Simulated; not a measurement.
# Pb2Sr6O2, a composed functional: a self-consistent calculation at fixed positions

Program: an electronic-structure code (development build), plane waves with its own PAW datasets. The cell is strained, with displaced atoms. It was generated, and needn't be a real material.

## Input

Lengths are in Å, energies in eV and positions fractional. Keys for the starting density, mixing and convergence are left out.

```yaml
crystal:
  lattice:
    - [10.435417, 0.19561, 0.042332]
    - [0.097805, 4.971284, -0.006571]
    - [0.021166, -0.006571, 4.79168]
  atoms:
    - { symbol: Pb, position: [0.260621, 0.513592, 0.474581] }
    - { symbol: Pb, position: [0.752082, 0.45909, 0.505165] }
    - { symbol: Sr, position: [0.232303, 0.004023, 0.984246] }
    - { symbol: Sr, position: [0.751713, 0.99501, 0.005074] }
    - { symbol: Sr, position: [0.020193, 0.504266, 0.995956] }
    - { symbol: Sr, position: [0.505077, 0.492356, 0.973209] }
    - { symbol: Sr, position: [0.014397, 0.969865, 0.546183] }
    - { symbol: Sr, position: [0.511085, 0.009555, 0.501714] }
    - { symbol: O, position: [0.000604, 0.978919, 0.990512] }
    - { symbol: O, position: [0.503547, 0.01895, 0.979328] }
kpoints:
  mp_grid: { grid: [2, 4, 4], shift: [0.0, 0.5, 0.5] }
magnetization:
  spin_polarized: false
scf:
  occupations: { method: fermi_dirac, width: 0.0698 }
  lower_state_search: "off"
hamiltonian:
  pseudopotentials: { kind: paw }
  xc: { exchange: { b88: 0.88, slater: 0.12 }, correlation: lda }
basis:
  ecutwfc: 420
```

## Result

- Free energy: -46633.1922 eV per cell, -4663.3192 eV per atom (its zero depends on the PAW datasets)
- Energy extrapolated to zero smearing: -46633.1901 eV per cell
- Valence electrons: 100
- k-points at the start of the run: 16
- Spin: not polarised

Electrons near each atom are the smooth valence density's integral over a sphere (radii in Å: Pb 1.40, Sr 1.40, O 0.95). The spheres may overlap, only waves up to 11 Å⁻¹ are summed, and the values aren't ionic charges.

| Atom | Electrons |
|---|---|
| Pb 1 | 12.29 |
| Pb 2 | 12.27 |
| Sr 3 | 8.17 |
| Sr 4 | 8.14 |
| Sr 5 | 8.19 |
| Sr 6 | 8.18 |
| Sr 7 | 8.31 |
| Sr 8 | 8.21 |
| O 9 | 5.77 |
| O 10 | 5.72 |

Long-wave Fourier components of the smooth valence density, as the integral over the cell of the density times exp(-iG·r), in electrons:

| h k l | d, Å | Re | Im |
|---|---|---|---|
| 1 0 0 | 10.429 | 0.31 | -0.84 |
| 2 0 0 | 5.215 | 2.92 | -4.61 |
| 0 1 0 | 4.969 | 3.32 | -1.00 |
| 0 0 1 | 4.792 | 3.38 | 3.58 |
| 1 1 0 | 4.554 | 4.72 | 4.42 |
| 1 -1 0 | 4.420 | -2.10 | -2.50 |
| 1 0 1 | 4.368 | 0.66 | 0.19 |
| 1 0 -1 | 4.340 | 2.63 | -1.14 |
| 2 1 0 | 3.668 | 16.9 | -0.69 |
| 2 0 1 | 3.543 | 17.5 | 1.64 |
| 2 -1 0 | 3.530 | 16.3 | -4.86 |
| 2 0 -1 | 3.513 | 15.9 | -7.10 |
| 3 0 0 | 3.476 | -1.08 | -2.02 |
| 0 1 -1 | 3.454 | 16.2 | -2.13 |

This state isn't known to be the ground state.
